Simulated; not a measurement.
# RbH, PBE: a self-consistent calculation at fixed positions

Program: an electronic-structure code (development build), plane waves with its own PAW datasets. The cell is strained, with displaced atoms. It was generated, and needn't be a real material.

## Input

Lengths are in Å, energies in eV and positions fractional. Keys for the starting density, mixing and convergence are left out.

```yaml
crystal:
  lattice:
    - [0.045485, 2.952205, 2.969674]
    - [3.032582, -0.019178, 3.034337]
    - [2.999946, 2.984232, 0.013458]
  atoms:
    - { symbol: Rb, position: [0.967439, 0.99634, 0.012855] }
    - { symbol: H, position: [0.526535, 0.527831, 0.488582] }
kpoints:
  mp_grid: { grid: [5, 5, 5], shift: [0.5, 0.0, 0.0] }
magnetization:
  spin_polarized: false
scf:
  occupations: { method: fermi_dirac }
  lower_state_search: "off"
hamiltonian:
  pseudopotentials: { kind: paw }
  xc: pbe
basis:
  ecutwfc: 420
```

## Result

- Free energy: -3283.5092 eV per cell, -1641.7546 eV per atom (its zero depends on the PAW datasets)
- Energy extrapolated to zero smearing: -3283.5092 eV per cell
- Valence electrons: 10
- k-points at the start of the run: 63
- Spin: not polarised

Electrons near each atom are the smooth valence density's integral over a sphere (radii in Å: Rb 1.40, H 0.66). The spheres may overlap, only waves up to 11 Å⁻¹ are summed, and the values aren't ionic charges.

| Atom | Electrons |
|---|---|
| Rb 1 | 7.46 |
| H 2 | 0.60 |

Long-wave Fourier components of the smooth valence density, as its integral over the cell times exp(-iG·r), in electrons:

| h k l | d, Å | Re | Im |
|---|---|---|---|
| 0 1 0 | 3.496 | 4.01 | 0.28 |
| 1 1 1 | 3.466 | 3.95 | 0.97 |
| 0 0 1 | 3.446 | 3.92 | -0.46 |
| 1 0 0 | 3.397 | 3.80 | 1.13 |
| 1 1 0 | 2.994 | 4.90 | 0.66 |
| 0 1 1 | 2.993 | 5.03 | -0.33 |
| 1 0 1 | 2.978 | 4.98 | 0.43 |
| 1 2 1 | 2.145 | 2.66 | 0.16 |
| 0 1 -1 | 2.130 | 2.67 | 0.11 |
| 1 1 2 | 2.116 | 2.63 | 0.05 |
| 1 -1 0 | 2.106 | 2.58 | 0.39 |
| 2 1 1 | 2.093 | 2.40 | 0.52 |
| 1 0 -1 | 2.090 | 2.47 | 0.47 |
| 1 2 0 | 1.825 | 1.00 | 0.52 |

This state isn't known to be the ground state.
